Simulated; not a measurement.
# V3NF3, r2SCAN +U: a self-consistent calculation at fixed positions

Program: an electronic-structure code (development build), plane waves with its own PAW datasets. The cell is a known structure type with other elements put in, at an estimated volume. It was generated, and needn't be a real material.

## Input

Lengths are in Å, energies in eV and positions fractional. Keys for the starting density, mixing and convergence are left out.

```yaml
crystal:
  lattice:
    - [4.07857968, 0.0, 0.0]
    - [0.0, 4.07857968, 0.0]
    - [0.0, 0.0, 4.07857968]
  atoms:
    - { symbol: V, position: [0.0, 0.5, 0.5], spin: 2.0 }
    - { symbol: V, position: [0.5, 0.0, 0.5], spin: -2.0 }
    - { symbol: V, position: [0.5, 0.5, 0.0], spin: 2.0 }
    - { symbol: "N", position: [0.5, 0.5, 0.5] }
    - { symbol: F, position: [0.5, 0.0, 0.0] }
    - { symbol: F, position: [0.0, 0.5, 0.0] }
    - { symbol: F, position: [0.0, 0.0, 0.5] }
kpoints:
  mp_grid: { grid: [5, 5, 5], shift: [0.5, 0.5, 0.5] }
magnetization:
  spin_polarized: true
scf:
  occupations: { method: fermi_dirac, width: 0.0822 }
hamiltonian:
  pseudopotentials: { kind: paw }
  xc: r2scan
  hubbard:
    projectors: atomic
    sites: [{ species: V, l: d, u: 7.72, j: 0.51 }]
basis:
  ecutwfc: 500
```

## Result

- Free energy: -11558.0554 eV per cell, -1651.1508 eV per atom (its zero depends on the PAW datasets)
- Energy extrapolated to zero smearing: -11558.0554 eV per cell
- Valence electrons: 65
- k-points at the start of the run: 18
- Spin: collinear
- Total spin moment of the cell: about 3.0 μB

Electrons near each atom are the smooth valence density's integral over a sphere (radii in Å: V 1.40, N 1.02, F 0.96). The spheres may overlap, only waves up to 11 Å⁻¹ are summed, and the values aren't ionic charges. The spin moments are the program's own, from other spheres that don't overlap.

| Atom | Electrons | Spin moment, μB |
|---|---|---|
| V 1 | 12.87 | 2.20 |
| V 2 | 12.87 | -2.16 |
| V 3 | 12.87 | 2.20 |
| N 4 | 5.36 | 0.02 |
| F 5 | 6.89 | 0.00 |
| F 6 | 6.89 | 0.05 |
| F 7 | 6.89 | 0.00 |

Long-wave Fourier components of the smooth valence density, as its integral over the cell times exp(-iG·r), in electrons:

| h k l | d, Å | Re | Im |
|---|---|---|---|
| 0 0 1 | 4.079 | -8.28 | 0.00 |
| 0 1 0 | 4.079 | -8.29 | 0.00 |
| 1 0 0 | 4.079 | -8.28 | 0.00 |
| 0 1 1 | 2.884 | -9.91 | 0.00 |
| 0 1 -1 | 2.884 | -9.91 | 0.00 |
| 1 0 1 | 2.884 | -9.93 | 0.00 |
| 1 0 -1 | 2.884 | -9.93 | 0.00 |
| 1 1 0 | 2.884 | -9.91 | 0.00 |
| 1 -1 0 | 2.884 | -9.91 | 0.00 |
| 1 1 1 | 2.355 | 3.99 | 0.00 |
| 1 1 -1 | 2.355 | 3.99 | 0.00 |
| 1 -1 1 | 2.355 | 3.99 | 0.00 |
| 1 -1 -1 | 2.355 | 3.99 | 0.00 |
| 0 0 2 | 2.039 | 32.5 | 0.00 |

This state isn't known to be the ground state.
